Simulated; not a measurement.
# Cl2Y2, r2SCAN: a self-consistent calculation at fixed positions

Program: an electronic-structure code (development build), plane waves with its own PAW datasets. The cell is a slab in vacuum. It was generated, and needn't be a real material.

## Input

Lengths are in Å, energies in eV and positions fractional. Keys for the starting density, mixing and convergence are left out.

```yaml
crystal:
  lattice:
    - [3.768343, 0.0, 0.0]
    - [1.923254, -9.230722, 0.0]
    - [0.0, 0.0, 11.118651]
  atoms:
    - { symbol: Cl, position: [0.176318, 0.12635, 0.26289] }
    - { symbol: Cl, position: [0.358734, 0.830526, 0.037416] }
    - { symbol: "Y", position: [0.462387, 0.621094, 0.205022] }
    - { symbol: "Y", position: [0.07989, 0.337659, 0.080933] }
kpoints:
  mp_grid: { grid: [5, 2, 1], shift: [0.5, 0.0, 0.0] }
magnetization:
  spin_polarized: false
scf:
  occupations: { method: gaussian, width: 0.0229 }
  lower_state_search: "off"
hamiltonian:
  pseudopotentials: { kind: paw }
  xc: r2scan
basis:
  ecutwfc: 500
```

## Result

- Free energy: -9888.4980 eV per cell, -2472.1245 eV per atom (its zero depends on the PAW datasets)
- Energy extrapolated to zero smearing: -9888.4980 eV per cell
- Valence electrons: 36
- k-points at the start of the run: 6
- Spin: not polarised

Electrons near each atom are the smooth valence density's integral over a sphere (radii in Å: Cl 1.28, Y 1.40). The spheres may overlap, only waves up to 11 Å⁻¹ are summed, and the values aren't ionic charges.

| Atom | Electrons |
|---|---|
| Cl 1 | 6.14 |
| Cl 2 | 6.16 |
| Y 3 | 8.70 |
| Y 4 | 8.68 |

Long-wave Fourier components of the smooth valence density, as its integral over the cell times exp(-iG·r), in electrons:

| h k l | d, Å | Re | Im |
|---|---|---|---|
| 0 0 1 | 11.119 | 17.8 | -23.1 |
| 0 1 0 | 9.231 | -4.29 | -0.53 |
| 0 1 1 | 7.102 | -4.81 | 4.67 |
| 0 1 -1 | 7.102 | -2.33 | -2.58 |
| 0 0 2 | 5.559 | -3.33 | -13.7 |
| 0 1 2 | 4.762 | 1.28 | 6.51 |
| 0 1 -2 | 4.762 | 1.09 | -5.74 |
| 0 2 0 | 4.615 | -5.53 | -1.51 |
| 0 2 1 | 4.263 | -12.8 | 9.87 |
| 0 2 -1 | 4.263 | 2.64 | 6.57 |
| 0 0 3 | 3.706 | -0.45 | -0.91 |
| 1 1 0 | 3.695 | 0.20 | -14.5 |
| 1 0 0 | 3.689 | -1.42 | -11.9 |
| 0 2 2 | 3.551 | 0.02 | 18.8 |

This state isn't known to be the ground state.
